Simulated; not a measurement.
# Sc4Rh6Si4, r2SCAN: a self-consistent calculation at fixed positions

Program: an electronic-structure code (development build), plane waves with its own PAW datasets. The cell is a known structure type with other elements put in, then strained and with its atoms displaced. It was generated, and needn't be a real material.

## Input

Lengths are in Å, energies in eV and positions fractional. Keys for the starting density, mixing and convergence are left out.

```yaml
crystal:
  lattice:
    - [6.27767, -0.064528, 0.097998]
    - [-0.088225, 8.676923, -0.048706]
    - [0.062243, -0.022626, 3.861673]
  atoms:
    - { symbol: Sc, position: [0.395976, 0.168134, 0.013156] }
    - { symbol: Sc, position: [0.610992, 0.824969, 0.993438] }
    - { symbol: Sc, position: [0.878151, 0.335148, 0.992983] }
    - { symbol: Sc, position: [0.107091, 0.674851, 0.991787] }
    - { symbol: Rh, position: [0.198852, 0.410056, 0.491457] }
    - { symbol: Rh, position: [0.808295, 0.583347, 0.504971] }
    - { symbol: Rh, position: [0.694637, 0.083309, 0.506848] }
    - { symbol: Rh, position: [0.305417, 0.911336, 0.501777] }
    - { symbol: Rh, position: [0.995482, 0.007502, 0.018849] }
    - { symbol: Rh, position: [0.502761, 0.50281, 0.015811] }
    - { symbol: Si, position: [0.079421, 0.154037, 0.51252] }
    - { symbol: Si, position: [0.928221, 0.851571, 0.499476] }
    - { symbol: Si, position: [0.571006, 0.347881, 0.496086] }
    - { symbol: Si, position: [0.430235, 0.646041, 0.494633] }
kpoints:
  mp_grid: { grid: [3, 2, 5], shift: [0.0, 0.0, 0.0] }
magnetization:
  spin_polarized: false
scf:
  occupations: { method: fermi_dirac }
  lower_state_search: "off"
hamiltonian:
  pseudopotentials: { kind: paw }
  xc: r2scan
basis:
  ecutwfc: 500
```

## Result

- Free energy: -49624.1190 eV per cell, -3544.5799 eV per atom (its zero depends on the PAW datasets)
- Energy extrapolated to zero smearing: -49623.9609 eV per cell
- Valence electrons: 162
- k-points at the start of the run: 16
- Spin: not polarised

Electrons near each atom are the smooth valence density's integral over a sphere (radii in Å: Sc 1.40, Rh 1.40, Si 1.40). The spheres may overlap, only waves up to 11 Å⁻¹ are summed, and the values aren't ionic charges.

| Atom | Electrons |
|---|---|
| Sc 1 | 9.68 |
| Sc 2 | 9.67 |
| Sc 3 | 9.66 |
| Sc 4 | 9.64 |
| Rh 5 | 16.56 |
| Rh 6 | 16.54 |
| Rh 7 | 16.51 |
| Rh 8 | 16.50 |
| Rh 9 | 16.76 |
| Rh 10 | 16.81 |
| Si 11 | 4.06 |
| Si 12 | 4.05 |
| Si 13 | 4.07 |
| Si 14 | 4.11 |

Long-wave Fourier components of the smooth valence density, as its integral over the cell times exp(-iG·r), in electrons:

| h k l | d, Å | Re | Im |
|---|---|---|---|
| 0 1 0 | 8.675 | -0.21 | -0.21 |
| 1 0 0 | 6.274 | -0.76 | 1.34 |
| 1 -1 0 | 5.133 | 4.43 | -0.26 |
| 1 1 0 | 5.036 | 4.74 | -0.56 |
| 0 2 0 | 4.338 | 31.7 | -0.63 |
| 0 0 1 | 3.860 | -2.76 | -1.94 |
| 1 -2 0 | 3.602 | -22.3 | 2.42 |
| 0 1 -1 | 3.541 | 0.93 | -0.05 |
| 1 2 0 | 3.535 | 22.5 | 1.18 |
| 0 1 1 | 3.512 | -1.32 | 0.35 |
| 1 0 1 | 3.335 | -1.98 | 1.90 |
| 1 0 -1 | 3.242 | 1.40 | 1.05 |
| 2 0 0 | 3.137 | -4.55 | 0.96 |
| 1 -1 1 | 3.134 | 22.5 | -3.79 |

This state isn't known to be the ground state.
